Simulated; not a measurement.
# CsP3Zn4, a composed functional: a self-consistent calculation at fixed positions

Program: an electronic-structure code (development build), plane waves with its own PAW datasets. The cell is strained, with displaced atoms. It was generated, and needn't be a real material.

## Input

Lengths are in Å, energies in eV and positions fractional. Keys for the starting density, mixing and convergence are left out.

```yaml
crystal:
  lattice:
    - [4.088768, 0.00846, 0.012512]
    - [0.00846, 4.068121, -0.007649]
    - [0.031644, -0.019347, 10.189314]
  atoms:
    - { symbol: Cs, position: [0.970066, 0.994436, 0.512527] }
    - { symbol: P, position: [0.545752, 0.518411, 0.274827] }
    - { symbol: P, position: [0.52646, 0.502723, 0.722299] }
    - { symbol: P, position: [0.953804, 0.986935, 0.004475] }
    - { symbol: Zn, position: [0.035452, 0.527949, 0.146947] }
    - { symbol: Zn, position: [0.472631, 0.024493, 0.173116] }
    - { symbol: Zn, position: [0.008497, 0.500197, 0.82299] }
    - { symbol: Zn, position: [0.522522, 0.048361, 0.841815] }
kpoints:
  mp_grid: { grid: [5, 5, 2], shift: [0.5, 0.5, 0.0] }
magnetization:
  spin_polarized: false
scf:
  occupations: { method: fermi_dirac, width: 0.0474 }
  lower_state_search: "off"
hamiltonian:
  pseudopotentials: { kind: paw }
  xc: { exchange: { rpbe: 0.44, slater: 0.56 }, correlation: lda }
basis:
  ecutwfc: 420
```

## Result

- Free energy: -21034.5845 eV per cell, -2629.3231 eV per atom (its zero depends on the PAW datasets)
- Energy extrapolated to zero smearing: -21034.5844 eV per cell
- Valence electrons: 72
- k-points at the start of the run: 26
- Spin: not polarised

Electrons near each atom are the smooth valence density's integral over a sphere (radii in Å: Cs 1.40, P 1.39, Zn 1.40). The spheres may overlap, only waves up to 11 Å⁻¹ are summed, and the values aren't ionic charges.

| Atom | Electrons |
|---|---|
| Cs 1 | 6.71 |
| P 2 | 4.66 |
| P 3 | 4.78 |
| P 4 | 4.57 |
| Zn 5 | 11.41 |
| Zn 6 | 11.43 |
| Zn 7 | 11.41 |
| Zn 8 | 11.43 |

Long-wave Fourier components of the smooth valence density, as its integral over the cell times exp(-iG·r), in electrons:

| h k l | d, Å | Re | Im |
|---|---|---|---|
| 0 0 1 | 10.189 | 18.8 | 1.06 |
| 0 0 2 | 5.095 | -16.6 | -2.04 |
| 1 0 0 | 4.089 | 1.59 | 0.17 |
| 0 1 0 | 4.068 | 1.23 | -1.87 |
| 1 0 1 | 3.803 | -3.92 | -0.03 |
| 1 0 -1 | 3.787 | 3.04 | -3.42 |
| 0 1 -1 | 3.783 | -3.90 | 0.28 |
| 0 1 1 | 3.773 | 1.41 | -2.65 |
| 0 0 3 | 3.396 | -34.0 | -1.75 |
| 1 0 2 | 3.198 | 6.16 | -1.17 |
| 0 1 -2 | 3.185 | 5.96 | 0.12 |
| 1 0 -2 | 3.179 | 13.5 | 4.10 |
| 0 1 2 | 3.173 | 11.3 | 2.74 |
| 1 1 0 | 2.890 | -24.0 | 7.32 |

This state isn't known to be the ground state.
